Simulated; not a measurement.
# YNi, a composed functional: a self-consistent calculation at fixed positions

Program: an electronic-structure code (development build), plane waves with its own PAW datasets. The cell is a known structure type with other elements put in, at an estimated volume. It was generated, and needn't be a real material.

## Input

Lengths are in Å, energies in eV and positions fractional. Keys for the starting density, mixing and convergence are left out.

```yaml
crystal:
  lattice:
    - [0.0, 2.682153, 2.682153]
    - [2.682153, 0.0, 2.682153]
    - [2.682153, 2.682153, 0.0]
  atoms:
    - { symbol: "Y", position: [0.0, 0.0, 0.0] }
    - { symbol: Ni, position: [0.5, 0.5, 0.5] }
kpoints:
  mp_grid: { grid: [6, 6, 6], shift: [0.0, 0.0, 0.0] }
magnetization:
  spin_polarized: false
scf:
  occupations: { method: fermi_dirac }
  lower_state_search: "off"
hamiltonian:
  pseudopotentials: { kind: paw }
  xc: { exchange: pbe, correlation: lda }
basis:
  ecutwfc: 420
```

## Result

- Free energy: -9763.1558 eV per cell, -4881.5779 eV per atom (its zero depends on the PAW datasets)
- Energy extrapolated to zero smearing: -9763.1379 eV per cell
- Valence electrons: 29
- k-points at the start of the run: 16
- Spin: not polarised

Electrons near each atom are the smooth valence density's integral over a sphere (radii in Å: Y 1.40, Ni 1.38). The spheres may overlap, only waves up to 11 Å⁻¹ are summed, and the values aren't ionic charges.

| Atom | Electrons |
|---|---|
| Y 1 | 9.15 |
| Ni 2 | 17.83 |

Long-wave Fourier components of the smooth valence density, as its integral over the cell times exp(-iG·r), in electrons:

| h k l | d, Å | Re | Im |
|---|---|---|---|
| 0 0 1 | 3.097 | -8.43 | 0.00 |
| 0 1 0 | 3.097 | -8.43 | 0.00 |
| 1 0 0 | 3.097 | -8.43 | 0.00 |
| 1 1 1 | 3.097 | -8.43 | 0.00 |
| 0 1 1 | 2.682 | 17.5 | 0.00 |
| 1 0 1 | 2.682 | 17.5 | 0.00 |
| 1 1 0 | 2.682 | 17.5 | 0.00 |
| 0 1 -1 | 1.897 | 12.6 | 0.00 |
| 1 0 -1 | 1.897 | 12.6 | 0.00 |
| 1 1 2 | 1.897 | 12.6 | 0.00 |
| 1 2 1 | 1.897 | 12.6 | 0.00 |
| 1 -1 0 | 1.897 | 12.6 | 0.00 |
| 2 1 1 | 1.897 | 12.6 | 0.00 |
| 0 1 2 | 1.617 | -6.89 | 0.00 |

This state isn't known to be the ground state.
